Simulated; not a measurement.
# UCu5, PBE +U: a self-consistent calculation at fixed positions

Program: an electronic-structure code (development build), plane waves with its own PAW datasets. The cell matches entry 2310271 of the Crystallography Open Database, at 1.047 times its volume per atom.

## Input

Lengths are in Å, energies in eV and positions fractional. Keys for the starting density, mixing and convergence are left out.

```yaml
crystal:
  lattice:
    - [0.0, 3.57071189, 3.57071189]
    - [3.57071189, 0.0, 3.57071189]
    - [3.57071189, 3.57071189, 0.0]
  atoms:
    - { symbol: U, position: [0.0, 0.0, 0.0], spin: 2.0 }
    - { symbol: Cu, position: [0.25, 0.25, 0.25], spin: 1.0 }
    - { symbol: Cu, position: [0.625, 0.625, 0.625], spin: 1.0 }
    - { symbol: Cu, position: [0.125, 0.625, 0.625], spin: 1.0 }
    - { symbol: Cu, position: [0.625, 0.625, 0.125], spin: 1.0 }
    - { symbol: Cu, position: [0.625, 0.125, 0.625], spin: 1.0 }
kpoints:
  mp_grid: { grid: [5, 5, 5], shift: [0.0, 0.0, 0.0] }
magnetization:
  spin_polarized: true
scf:
  occupations: { method: gaussian, width: 0.0936 }
hamiltonian:
  pseudopotentials: { kind: paw }
  xc: pbe
  hubbard:
    projectors: all-electron-ortho-atomic
    sites: [{ species: Cu, l: d, u_eff: 2.2 }, { species: U, l: f, u_eff: 4.3 }]
basis:
  ecutwfc: 420
```

## Result

- Free energy: -47212.9474 eV per cell, -7868.8246 eV per atom (its zero depends on the PAW datasets)
- Energy extrapolated to zero smearing: -47212.9383 eV per cell
- Valence electrons: 109
- k-points at the start of the run: 63 (the crystal's symmetry wasn't imposed)
- Spin: collinear
- Total spin moment of the cell: about 3.1 μB

Electrons near each atom are the smooth valence density's integral over a sphere (radii in Å: U 1.40, Cu 1.40). The spheres may overlap, only waves up to 11 Å⁻¹ are summed, and the values aren't ionic charges. The spin moments are the program's own, from other spheres that don't overlap.

| Atom | Electrons | Spin moment, μB |
|---|---|---|
| U 1 | 10.99 | 2.66 |
| Cu 2 | 18.37 | 0.01 |
| Cu 3 | 18.77 | 0.01 |
| Cu 4 | 18.76 | 0.01 |
| Cu 5 | 18.77 | 0.01 |
| Cu 6 | 18.77 | 0.01 |

Long-wave Fourier components of the smooth valence density, as the integral over the cell of the density times exp(-iG·r), in electrons:

| h k l | d, Å | Re | Im |
|---|---|---|---|
| 0 1 0 | 4.123 | -14.8 | 6.76 |
| 1 0 0 | 4.123 | -14.8 | 6.76 |
| 0 0 1 | 4.123 | -14.8 | 6.76 |
| 1 1 1 | 4.123 | -14.8 | -6.76 |
| 0 1 1 | 3.571 | -8.56 | 0.00 |
| 1 0 1 | 3.571 | -8.56 | 0.00 |
| 1 1 0 | 3.571 | -8.56 | 0.00 |
| 1 -1 0 | 2.525 | 17.4 | 0.00 |
| 0 1 -1 | 2.525 | 17.4 | 0.00 |
| 1 0 -1 | 2.525 | 17.4 | 0.00 |
| 1 2 1 | 2.525 | 17.4 | 0.00 |
| 2 1 1 | 2.525 | 17.4 | 0.00 |
| 1 1 2 | 2.525 | 17.4 | 0.00 |
| 1 -1 1 | 2.153 | 19.7 | -29.0 |

This state isn't known to be the ground state. An open f shell has many self-consistent states, and a run often ends in a higher one.
